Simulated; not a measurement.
# Cr2Ni4Se8, r2SCAN: a self-consistent calculation at fixed positions

Program: an electronic-structure code (development build), plane waves with its own PAW datasets. The cell is a known structure type with other elements put in, at an estimated volume. It was generated, and needn't be a real material.

## Input

Lengths are in Å, energies in eV and positions fractional. Keys for the starting density, mixing and convergence are left out.

```yaml
crystal:
  lattice:
    - [0.0, 5.23396772, 5.23396772]
    - [5.23396772, 0.0, 5.23396772]
    - [5.23396772, 5.23396772, 0.0]
  atoms:
    - { symbol: Cr, position: [0.125, 0.125, 0.125] }
    - { symbol: Cr, position: [0.875, 0.875, 0.875] }
    - { symbol: Ni, position: [0.5, 0.5, 0.5] }
    - { symbol: Ni, position: [0.0, 0.5, 0.5] }
    - { symbol: Ni, position: [0.5, 0.5, 0.0] }
    - { symbol: Ni, position: [0.5, 0.0, 0.5] }
    - { symbol: Se, position: [0.2642, 0.2642, 0.2642] }
    - { symbol: Se, position: [0.2926, 0.7358, 0.7358] }
    - { symbol: Se, position: [0.2642, 0.2642, 0.7074] }
    - { symbol: Se, position: [0.7358, 0.2926, 0.7358] }
    - { symbol: Se, position: [0.7074, 0.2642, 0.2642] }
    - { symbol: Se, position: [0.7358, 0.7358, 0.7358] }
    - { symbol: Se, position: [0.2642, 0.7074, 0.2642] }
    - { symbol: Se, position: [0.7358, 0.7358, 0.2926] }
kpoints:
  mp_grid: { grid: [3, 3, 3], shift: [0.0, 0.0, 0.0] }
magnetization:
  spin_polarized: false
scf:
  occupations: { method: fermi_dirac }
  lower_state_search: "off"
hamiltonian:
  pseudopotentials: { kind: paw }
  xc: r2scan
basis:
  ecutwfc: 500
```

## Result

- Free energy: -73972.8979 eV per cell, -5283.7784 eV per atom (its zero depends on the PAW datasets)
- Energy extrapolated to zero smearing: -73972.6380 eV per cell
- Valence electrons: 228
- k-points at the start of the run: 4
- Spin: not polarised

Electrons near each atom are the smooth valence density's integral over a sphere (radii in Å: Cr 1.40, Ni 1.38, Se 1.40). The spheres may overlap, only waves up to 11 Å⁻¹ are summed, and the values aren't ionic charges.

| Atom | Electrons |
|---|---|
| Cr 1 | 13.13 |
| Cr 2 | 13.13 |
| Ni 3 | 17.65 |
| Ni 4 | 17.65 |
| Ni 5 | 17.65 |
| Ni 6 | 17.65 |
| Se 7 | 15.06 |
| Se 8 | 15.06 |
| Se 9 | 15.06 |
| Se 10 | 15.06 |
| Se 11 | 15.06 |
| Se 12 | 15.06 |
| Se 13 | 15.06 |
| Se 14 | 15.06 |

Long-wave Fourier components of the smooth valence density, as its integral over the cell times exp(-iG·r), in electrons:

| h k l | d, Å | Re | Im |
|---|---|---|---|
| 0 0 1 | 6.044 | -30.9 | 0.00 |
| 0 1 0 | 6.044 | -30.9 | 0.00 |
| 1 0 0 | 6.044 | -30.9 | 0.00 |
| 1 1 1 | 6.044 | 30.9 | 0.00 |
| 1 2 1 | 3.701 | -23.9 | 0.00 |
| 2 1 1 | 3.701 | -23.9 | 0.00 |
| 0 1 -1 | 3.701 | 23.9 | 0.00 |
| 1 0 -1 | 3.701 | 23.9 | 0.00 |
| 1 1 2 | 3.701 | -23.9 | 0.00 |
| 1 -1 0 | 3.701 | 23.9 | 0.00 |
| 1 1 -1 | 3.156 | 37.3 | 0.00 |
| 1 2 0 | 3.156 | -37.3 | 0.00 |
| 1 2 2 | 3.156 | -37.3 | 0.00 |
| 2 1 0 | 3.156 | -37.3 | 0.00 |

This state isn't known to be the ground state.
